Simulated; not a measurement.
# B2YRu3, LDA: a self-consistent calculation at fixed positions

Program: an electronic-structure code (development build), plane waves with its own PAW datasets. The cell is a known structure type with other elements put in, at an estimated volume. It was generated, and needn't be a real material.

## Input

Lengths are in Å, energies in eV and positions fractional. Keys for the starting density, mixing and convergence are left out.

```yaml
crystal:
  lattice:
    - [2.733379, 4.729069, 0.0]
    - [2.733379, -4.729069, 0.0]
    - [0.020681, 0.0, -3.11876]
  atoms:
    - { symbol: B, position: [0.332, 0.668, 0.0] }
    - { symbol: B, position: [0.668, 0.332, 0.0] }
    - { symbol: "Y", position: [0.0, 0.0, 0.0] }
    - { symbol: Ru, position: [0.5, 0.0, 0.5], spin: 2, spin_axis: [0.9359, 0.14126, -0.3227] }
    - { symbol: Ru, position: [0.0, 0.5, 0.5], spin: 2, spin_axis: [0.20584, -0.24915, 0.94634] }
    - { symbol: Ru, position: [0.5, 0.5, 0.5], spin: 2, spin_axis: [-0.50876, 0.57859, -0.6375] }
kpoints:
  mp_grid: { grid: [4, 4, 6], shift: [0.0, 0.0, 0.5] }
magnetization:
  noncollinear: true
  spin_orbit: false
scf:
  occupations: { method: methfessel_paxton, width: 0.1122 }
hamiltonian:
  pseudopotentials: { kind: paw }
  xc: lda
basis:
  ecutwfc: 420
```

## Result

- Free energy: -21322.4838 eV per cell, -3553.7473 eV per atom (its zero depends on the PAW datasets)
- Energy extrapolated to zero smearing: -21322.4836 eV per cell
- Valence electrons: 65
- k-points at the start of the run: 48
- Spin: spinor wavefunctions, with every site's spin moment under 0.01 μB

Electrons near each atom are the smooth valence density's integral over a sphere (radii in Å: B 1.15, Y 1.40, Ru 1.40). The spheres may overlap, only waves up to 11 Å⁻¹ are summed, and the values aren't ionic charges.

| Atom | Electrons |
|---|---|
| B 1 | 3.06 |
| B 2 | 3.06 |
| Y 3 | 8.95 |
| Ru 4 | 15.47 |
| Ru 5 | 15.47 |
| Ru 6 | 15.45 |

Long-wave Fourier components of the smooth valence density, as the integral over the cell of the density times exp(-iG·r), in electrons:

| h k l | d, Å | Re | Im |
|---|---|---|---|
| 0 1 0 | 4.733 | -7.21 | 0.00 |
| 1 0 0 | 4.733 | -7.21 | 0.00 |
| 1 -1 0 | 4.729 | -7.31 | 0.00 |
| 0 0 1 | 3.119 | -21.5 | 0.00 |
| 1 1 0 | 2.733 | -1.99 | 0.00 |
| 1 -2 0 | 2.731 | -1.99 | 0.00 |
| 2 -1 0 | 2.731 | -1.99 | 0.00 |
| 0 1 1 | 2.611 | 11.7 | 0.00 |
| 1 0 1 | 2.611 | 11.7 | 0.00 |
| 1 -1 1 | 2.604 | 11.6 | 0.00 |
| 1 -1 -1 | 2.604 | 11.6 | 0.00 |
| 0 1 -1 | 2.597 | 11.6 | 0.00 |
| 1 0 -1 | 2.597 | 11.6 | 0.00 |
| 0 2 0 | 2.366 | 25.0 | 0.00 |

This state isn't known to be the ground state.
